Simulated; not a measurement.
# OBrF, r2SCAN: a self-consistent calculation at fixed positions

Program: an electronic-structure code (development build), plane waves with its own PAW datasets. The system is an isolated atom, molecule or cluster in a periodic box.

## Input

Lengths are in Å, energies in eV and positions fractional. Keys for the starting density, mixing and convergence are left out.

```yaml
crystal:
  lattice:
    - [12.275415, 0.0, 0.0]
    - [0.0, 9.250457, 0.0]
    - [0.0, 0.0, 9.427088]
  atoms:
    - { symbol: O, position: [0.480630976, 0.508559101, 0.501463926] }
    - { symbol: Br, position: [0.630459448, 0.49038265, 0.481194606] }
    - { symbol: F, position: [0.369540552, 0.50961735, 0.518805394] }
kpoints:
  mp_grid: { grid: [1, 1, 1], shift: [0.0, 0.0, 0.0] }
magnetization:
  spin_polarized: false
scf:
  occupations: { method: gaussian, width: 0.0566 }
  lower_state_search: "off"
hamiltonian:
  pseudopotentials: { kind: paw }
  xc: r2scan
basis:
  ecutwfc: 500
```

## Result

- Free energy: -4161.6640 eV per cell, -1387.2213 eV per atom (its zero depends on the PAW datasets)
- Energy extrapolated to zero smearing: -4161.6275 eV per cell
- Valence electrons: 20
- k-points at the start of the run: 1
- Spin: not polarised

Electrons near each atom are the smooth valence density's integral over a sphere (radii in Å: O 0.95, Br 1.40, F 0.96). The spheres may overlap, only waves up to 11 Å⁻¹ are summed, and the values aren't ionic charges.

| Atom | Electrons |
|---|---|
| O 1 | 5.69 |
| Br 2 | 6.07 |
| F 3 | 6.73 |

Long-wave Fourier components of the smooth valence density, as its integral over the cell times exp(-iG·r), in electrons:

| h k l | d, Å | Re | Im |
|---|---|---|---|
| 1 0 0 | 12.275 | -15.1 | -1.00 |
| 0 0 1 | 9.427 | -18.8 | 0.12 |
| 0 1 0 | 9.251 | -18.8 | 0.34 |
| 1 0 1 | 7.477 | 15.3 | 1.14 |
| 1 0 -1 | 7.477 | 13.1 | 1.35 |
| 1 1 0 | 7.388 | 14.9 | 0.90 |
| 1 -1 0 | 7.388 | 13.6 | 1.63 |
| 0 1 1 | 6.603 | 17.7 | -0.52 |
| 0 1 -1 | 6.603 | 17.9 | -0.19 |
| 2 0 0 | 6.138 | 4.52 | 2.31 |
| 1 1 1 | 5.815 | -15.0 | -0.98 |
| 1 1 -1 | 5.815 | -13.1 | -1.24 |
| 1 -1 1 | 5.815 | -14.0 | -1.71 |
| 1 -1 -1 | 5.815 | -11.8 | -1.97 |

This state isn't known to be the ground state.
